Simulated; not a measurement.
# Cd2H4O4, PBE: a self-consistent calculation at fixed positions

Program: an electronic-structure code (development build), plane waves with its own PAW datasets. The cell is strained, with displaced atoms. It was generated, and needn't be a real material.

## Input

Lengths are in Å, energies in eV and positions fractional. Keys for the starting density, mixing and convergence are left out.

```yaml
crystal:
  lattice:
    - [-0.094829, 0.001994, 3.454817]
    - [5.795979, -0.021057, -0.004037]
    - [2.831572, 5.18906, 1.727882]
  atoms:
    - { symbol: Cd, position: [0.847163, 0.843575, 0.304129] }
    - { symbol: Cd, position: [0.177457, 0.14819, 0.693856] }
    - { symbol: H, position: [0.163426, 0.676181, 0.664746] }
    - { symbol: H, position: [0.841712, 0.340877, 0.336681] }
    - { symbol: H, position: [0.820198, 0.50404, 0.001785] }
    - { symbol: O, position: [0.510691, 0.118563, 0.986739] }
    - { symbol: O, position: [0.197723, 0.604012, 0.567546] }
    - { symbol: O, position: [0.776522, 0.151195, 0.447045] }
    - { symbol: H, position: [0.238072, 0.66274, 0.99976] }
    - { symbol: O, position: [0.960457, 0.681311, 0.99186] }
kpoints:
  mp_grid: { grid: [6, 4, 4], shift: [0.0, 0.0, 0.0] }
magnetization:
  spin_polarized: false
scf:
  occupations: { method: gaussian, width: 0.0619 }
  lower_state_search: "off"
hamiltonian:
  pseudopotentials: { kind: paw }
  xc: pbe
basis:
  ecutwfc: 420
```

## Result

- Free energy: -18839.8484 eV per cell, -1883.9848 eV per atom (its zero depends on the PAW datasets)
- Energy extrapolated to zero smearing: -18839.8482 eV per cell
- Valence electrons: 68
- k-points at the start of the run: 52
- Spin: not polarised

Electrons near each atom are the smooth valence density's integral over a sphere (radii in Å: Cd 1.40, H 0.66, O 0.95). The spheres may overlap, only waves up to 11 Å⁻¹ are summed, and the values aren't ionic charges.

| Atom | Electrons |
|---|---|
| Cd 1 | 18.63 |
| Cd 2 | 18.68 |
| H 3 | 1.40 |
| H 4 | 1.06 |
| H 5 | 0.76 |
| O 6 | 5.47 |
| O 7 | 5.92 |
| O 8 | 5.81 |
| H 9 | 1.01 |
| O 10 | 5.90 |

Long-wave Fourier components of the smooth valence density, as its integral over the cell times exp(-iG·r), in electrons:

| h k l | d, Å | Re | Im |
|---|---|---|---|
| 0 0 1 | 5.199 | -10.2 | 1.17 |
| 0 1 0 | 5.077 | 18.5 | 1.10 |
| 0 1 1 | 5.045 | 17.7 | 0.89 |
| 1 0 1 | 3.279 | 19.8 | 0.05 |
| 1 0 0 | 3.278 | 17.4 | 0.46 |
| 1 -1 0 | 3.005 | 13.7 | -4.62 |
| 0 1 -1 | 2.984 | -21.1 | 4.04 |
| 0 1 2 | 2.965 | -20.0 | 4.03 |
| 1 1 1 | 2.931 | 13.0 | -1.32 |
| 0 2 1 | 2.897 | 26.3 | 2.18 |
| 1 -1 1 | 2.607 | -4.07 | -11.6 |
| 0 0 2 | 2.599 | -4.44 | 0.25 |
| 1 -1 -1 | 2.596 | -8.59 | -9.52 |
| 1 1 0 | 2.556 | -9.66 | 11.9 |

This state isn't known to be the ground state.
